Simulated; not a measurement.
# Ti2O4, PBE0: a self-consistent calculation at fixed positions

Program: an electronic-structure code (development build), plane waves with its own PAW datasets. The cell is strained, with displaced atoms. It was generated, and needn't be a real material.

## Input

Lengths are in Å, energies in eV and positions fractional. Keys for the starting density, mixing and convergence are left out.

```yaml
crystal:
  lattice:
    - [-1.79593354, 1.74523706, 4.68136526]
    - [1.81803851, -1.88211384, 4.74455674]
    - [1.855727, 1.9419073, -4.73577054]
  atoms:
    - { symbol: Ti, position: [0.99227018, 0.99730821, 0.98422224] }
    - { symbol: Ti, position: [0.78422288, 0.25458127, 0.52814763] }
    - { symbol: O, position: [0.16406585, 0.17391777, 0.00309559] }
    - { symbol: O, position: [0.92394159, 0.46696559, 0.53338752] }
    - { symbol: O, position: [0.58593259, 0.06131131, 0.50340866] }
    - { symbol: O, position: [0.82207569, 0.8248654, 0.00351689] }
kpoints:
  mp_grid: { grid: [3, 3, 4], shift: [0, 0, 0] }
magnetization:
  spin_polarized: false
scf:
  occupations: { method: fermi_dirac }
hamiltonian:
  pseudopotentials: { kind: paw }
  xc: pbe0
basis:
  ecutwfc: 420
```

## Result

The hybrid ran on the mesh above. Its free energy and density were then corrected to a 5×5×7 mesh, by adding the change that a PBE run showed between the two meshes.

- Free energy: -7270.0870 eV per cell, -1211.6812 eV per atom (its zero depends on the PAW datasets)
- Valence electrons: 48
- k-points at the start of the run: 19
- Spin: not polarised

Electrons near each atom are the smooth valence density's integral over a sphere (radii in Å: Ti 1.40, O 0.95). The spheres may overlap, only waves up to 11 Å⁻¹ are summed, and the values aren't ionic charges.

| Atom | Electrons |
|---|---|
| Ti 1 | 13.99 |
| Ti 2 | 13.20 |
| O 3 | 6.13 |
| O 4 | 6.06 |
| O 5 | 5.99 |
| O 6 | 6.01 |

Long-wave Fourier components of the smooth valence density, as its integral over the cell times exp(-iG·r), in electrons:

| h k l | d, Å | Re | Im |
|---|---|---|---|
| 1 1 -1 | 4.711 | 0.68 | -0.16 |
| 0 1 -1 | 3.466 | 11.1 | 11.1 |
| 0 1 0 | 3.428 | 11.9 | -10.5 |
| 1 0 -1 | 3.415 | 12.6 | -13.4 |
| 1 0 0 | 3.398 | 14.2 | 13.0 |
| 0 0 1 | 2.644 | 0.18 | 2.54 |
| 1 -1 0 | 2.560 | 0.31 | 1.24 |
| 1 2 -2 | 2.426 | -1.51 | 0.20 |
| 1 2 -1 | 2.393 | -1.86 | -1.95 |
| 2 1 -2 | 2.381 | -0.50 | -3.35 |
| 2 1 -1 | 2.356 | -3.06 | 1.19 |
| 2 2 -2 | 2.356 | 6.96 | -1.48 |
| 1 1 -2 | 2.323 | 3.08 | -0.98 |
| 1 1 0 | 2.289 | 1.93 | -0.58 |

This state isn't known to be the ground state.
